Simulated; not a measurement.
# Ba4Cl8, a composed functional: a self-consistent calculation at fixed positions

Program: an electronic-structure code (development build), plane waves with its own PAW datasets. The cell is strained, with displaced atoms. It was generated, and needn't be a real material.

## Input

Lengths are in Å, energies in eV and positions fractional. Keys for the starting density, mixing and convergence are left out.

```yaml
crystal:
  lattice:
    - [8.019495, -0.016805, -0.099508]
    - [-0.0101, 4.939692, -0.009511]
    - [-0.119138, -0.018947, 9.447903]
  atoms:
    - { symbol: Ba, position: [0.253403, 0.237995, 0.107324] }
    - { symbol: Ba, position: [0.248045, 0.763039, 0.618795] }
    - { symbol: Ba, position: [0.745369, 0.253021, 0.38347] }
    - { symbol: Ba, position: [0.756523, 0.766371, 0.893095] }
    - { symbol: Cl, position: [0.157524, 0.242656, 0.433494] }
    - { symbol: Cl, position: [0.352503, 0.744407, 0.935416] }
    - { symbol: Cl, position: [0.643264, 0.255101, 0.064691] }
    - { symbol: Cl, position: [0.846746, 0.752376, 0.57321] }
    - { symbol: Cl, position: [0.035675, 0.243, 0.816235] }
    - { symbol: Cl, position: [0.46269, 0.742764, 0.337983] }
    - { symbol: Cl, position: [0.531781, 0.266866, 0.67935] }
    - { symbol: Cl, position: [0.969284, 0.760687, 0.186583] }
kpoints:
  mp_grid: { grid: [3, 4, 2], shift: [0.0, 0.5, 0.5] }
magnetization:
  spin_polarized: false
scf:
  occupations: { method: fermi_dirac }
  lower_state_search: "off"
hamiltonian:
  pseudopotentials: { kind: paw }
  xc: { exchange: r2scan, correlation: pbe }
basis:
  ecutwfc: 500
```

## Result

- Free energy: -32560.0416 eV per cell, -2713.3368 eV per atom (its zero depends on the PAW datasets)
- Energy extrapolated to zero smearing: -32560.0416 eV per cell
- Valence electrons: 96
- k-points at the start of the run: 12
- Spin: not polarised

Electrons near each atom are the smooth valence density's integral over a sphere (radii in Å: Ba 1.40, Cl 1.28). The spheres may overlap, only waves up to 11 Å⁻¹ are summed, and the values aren't ionic charges.

| Atom | Electrons |
|---|---|
| Ba 1 | 7.29 |
| Ba 2 | 7.29 |
| Ba 3 | 7.28 |
| Ba 4 | 7.29 |
| Cl 5 | 6.28 |
| Cl 6 | 6.30 |
| Cl 7 | 6.30 |
| Cl 8 | 6.28 |
| Cl 9 | 6.24 |
| Cl 10 | 6.24 |
| Cl 11 | 6.24 |
| Cl 12 | 6.24 |

Long-wave Fourier components of the smooth valence density, as the integral over the cell of the density times exp(-iG·r), in electrons:

| h k l | d, Å | Re | Im |
|---|---|---|---|
| 0 0 1 | 9.446 | -0.22 | 0.64 |
| 1 0 0 | 8.018 | -0.62 | -0.65 |
| 1 0 -1 | 6.189 | -2.69 | -0.12 |
| 1 0 1 | 6.038 | -2.14 | 0.44 |
| 0 1 0 | 4.940 | 1.26 | 0.00 |
| 0 0 2 | 4.723 | 4.95 | 0.43 |
| 0 1 -1 | 4.384 | 4.83 | -0.44 |
| 0 1 1 | 4.370 | -3.77 | -0.45 |
| 1 -1 0 | 4.213 | 2.01 | -1.39 |
| 1 1 0 | 4.198 | 1.45 | 0.27 |
| 1 0 -2 | 4.115 | 3.30 | 0.25 |
| 1 0 2 | 4.026 | -7.11 | -0.73 |
| 2 0 0 | 4.009 | -8.87 | 0.27 |
| 1 -1 -1 | 3.862 | 3.31 | -0.27 |

This state isn't known to be the ground state.
